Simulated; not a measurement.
# Br4Si4C2, PBE: a self-consistent calculation at fixed positions

Program: an electronic-structure code (development build), plane waves with its own PAW datasets. The cell is disordered. It was generated, and needn't be a real material.

## Input

Lengths are in Å, energies in eV and positions fractional. Keys for the starting density, mixing and convergence are left out.

```yaml
crystal:
  lattice:
    - [6.546278, 1.376963, -0.061966]
    - [-1.618637, 5.406512, -0.186114]
    - [0.305798, -0.612078, 5.888847]
  atoms:
    - { symbol: Br, position: [0.748626, 0.360895, 0.919401] }
    - { symbol: Br, position: [0.484703, 0.905831, 0.783737] }
    - { symbol: Br, position: [0.087466, 0.383728, 0.439423] }
    - { symbol: Br, position: [0.572106, 0.135811, 0.362047] }
    - { symbol: Si, position: [0.15048, 0.877674, 0.273672] }
    - { symbol: Si, position: [0.495645, 0.612992, 0.271738] }
    - { symbol: Si, position: [0.154888, 0.2076, 0.949642] }
    - { symbol: Si, position: [0.904713, 0.81481, 0.664489] }
    - { symbol: C, position: [0.796768, 0.843908, 0.090162] }
    - { symbol: C, position: [0.414285, 0.428138, 0.702791] }
kpoints:
  mp_grid: { grid: [3, 3, 3], shift: [0.5, 0.0, 0.5] }
magnetization:
  spin_polarized: false
scf:
  occupations: { method: fermi_dirac }
  lower_state_search: "off"
hamiltonian:
  pseudopotentials: { kind: paw }
  xc: pbe
basis:
  ecutwfc: 420
```

## Result

- Free energy: -14162.7369 eV per cell, -1416.2737 eV per atom (its zero depends on the PAW datasets)
- Energy extrapolated to zero smearing: -14162.6412 eV per cell
- Valence electrons: 52
- k-points at the start of the run: 14
- Spin: not polarised

Electrons near each atom are the smooth valence density's integral over a sphere (radii in Å: Br 1.40, Si 1.40, C 1.06). The spheres may overlap, only waves up to 11 Å⁻¹ are summed, and the values aren't ionic charges.

| Atom | Electrons |
|---|---|
| Br 1 | 5.94 |
| Br 2 | 5.94 |
| Br 3 | 5.97 |
| Br 4 | 5.98 |
| Si 5 | 2.74 |
| Si 6 | 2.63 |
| Si 7 | 2.68 |
| Si 8 | 2.64 |
| C 9 | 3.07 |
| C 10 | 3.00 |

Long-wave Fourier components of the smooth valence density, as its integral over the cell times exp(-iG·r), in electrons:

| h k l | d, Å | Re | Im |
|---|---|---|---|
| 1 0 0 | 6.667 | -5.19 | 3.07 |
| 0 0 1 | 5.864 | -0.38 | 0.97 |
| 0 1 0 | 5.567 | 1.13 | -3.96 |
| 1 -1 0 | 4.455 | -2.29 | 1.81 |
| 1 0 1 | 4.421 | -0.43 | 2.69 |
| 1 0 -1 | 4.386 | 0.15 | 8.85 |
| 0 1 -1 | 4.367 | 1.97 | 3.13 |
| 1 1 0 | 4.112 | -3.84 | 1.42 |
| 1 -1 1 | 3.775 | 2.01 | -2.43 |
| 0 1 1 | 3.773 | 1.47 | 0.56 |
| 1 1 -1 | 3.542 | -0.07 | -4.60 |
| 1 -1 -1 | 3.356 | 2.02 | -2.57 |
| 2 0 0 | 3.333 | 3.41 | -2.62 |
| 1 1 1 | 3.216 | 5.15 | -3.73 |

This state isn't known to be the ground state.
